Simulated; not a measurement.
# Rb2Cl6Mn2, r2SCAN: a self-consistent calculation at fixed positions

Program: an electronic-structure code (development build), plane waves with its own PAW datasets. The cell is a slab in vacuum. It was generated, and needn't be a real material.

## Input

Lengths are in Å, energies in eV and positions fractional. Keys for the starting density, mixing and convergence are left out.

```yaml
crystal:
  lattice:
    - [7.28978, 0.0, 0.0]
    - [3.665124, -9.03961, 0.0]
    - [0.0, 0.0, 20.21798732]
  atoms:
    - { symbol: Rb, position: [0.44918, 0.405593, 0.445383], spin: 0.0 }
    - { symbol: Rb, position: [0.632876, 0.849336, 0.42524352], spin: 0.0 }
    - { symbol: Cl, position: [0.331886, 0.044792, 0.51864946], spin: 0.0 }
    - { symbol: Cl, position: [0.513302, 0.684048, 0.55897078], spin: 0.0 }
    - { symbol: Cl, position: [0.211529, 0.844406, 0.42041771], spin: 0.0 }
    - { symbol: Cl, position: [0.015844, 0.668139, 0.57958229], spin: 0.0 }
    - { symbol: Cl, position: [0.887702, 0.063482, 0.52194136], spin: 0.0 }
    - { symbol: Cl, position: [0.908801, 0.409827, 0.47238118], spin: 0.0 }
    - { symbol: Mn, position: [0.09844, 0.146163, 0.44233366], spin: 4.5 }
    - { symbol: Mn, position: [0.176178, 0.888044, 0.54658939], spin: -4.5 }
kpoints:
  mp_grid: { grid: [3, 2, 1], shift: [0.0, 0.0, 0.0] }
magnetization:
  spin_polarized: true
scf:
  occupations: { method: fermi_dirac }
hamiltonian:
  pseudopotentials: { kind: paw }
  xc: r2scan
efield:
  axis: 3
  dipole_correction: true
  amplitude: 0.23
basis:
  ecutwfc: 500
```

## Result

- Free energy: -20877.7292 eV per cell, -2087.7729 eV per atom (its zero depends on the PAW datasets)
- Energy extrapolated to zero smearing: -20877.6799 eV per cell
- Valence electrons: 90
- k-points at the start of the run: 4
- Spin: collinear
- Total spin moment of the cell: about 0.4 μB

Electrons near each atom are the smooth valence density's integral over a sphere (radii in Å: Rb 1.40, Cl 1.28, Mn 1.40). The spheres may overlap, only waves up to 11 Å⁻¹ are summed, and the values aren't ionic charges. The spin moments are the program's own, from other spheres that don't overlap.

| Atom | Electrons | Spin moment, μB |
|---|---|---|
| Rb 1 | 7.42 | 0.00 |
| Rb 2 | 7.46 | 0.00 |
| Cl 3 | 6.38 | 0.03 |
| Cl 4 | 6.17 | 0.01 |
| Cl 5 | 6.23 | -0.02 |
| Cl 6 | 6.09 | 0.06 |
| Cl 7 | 6.31 | 0.01 |
| Cl 8 | 6.15 | 0.02 |
| Mn 9 | 13.90 | 4.16 |
| Mn 10 | 14.03 | -4.11 |

Long-wave Fourier components of the smooth valence density, as the integral over the cell of the density times exp(-iG·r), in electrons:

| h k l | d, Å | Re | Im |
|---|---|---|---|
| 0 0 1 | 20.218 | -83.2 | -4.56 |
| 0 0 2 | 10.109 | 65.1 | 7.53 |
| 0 1 0 | 9.040 | 21.7 | 9.56 |
| 0 1 1 | 8.252 | -28.0 | -9.34 |
| 0 1 -1 | 8.252 | -13.0 | -5.87 |
| 1 1 0 | 6.766 | 14.3 | -24.4 |
| 1 0 0 | 6.756 | 13.9 | -20.9 |
| 0 0 3 | 6.739 | -40.5 | -8.06 |
| 0 1 2 | 6.738 | 31.1 | 4.60 |
| 0 1 -2 | 6.738 | 3.31 | 0.46 |
| 1 1 1 | 6.416 | -17.8 | 25.8 |
| 1 1 -1 | 6.416 | -9.38 | 20.7 |
| 1 0 1 | 6.407 | -13.0 | 21.0 |
| 1 0 -1 | 6.407 | -13.1 | 17.8 |

This state isn't known to be the ground state.
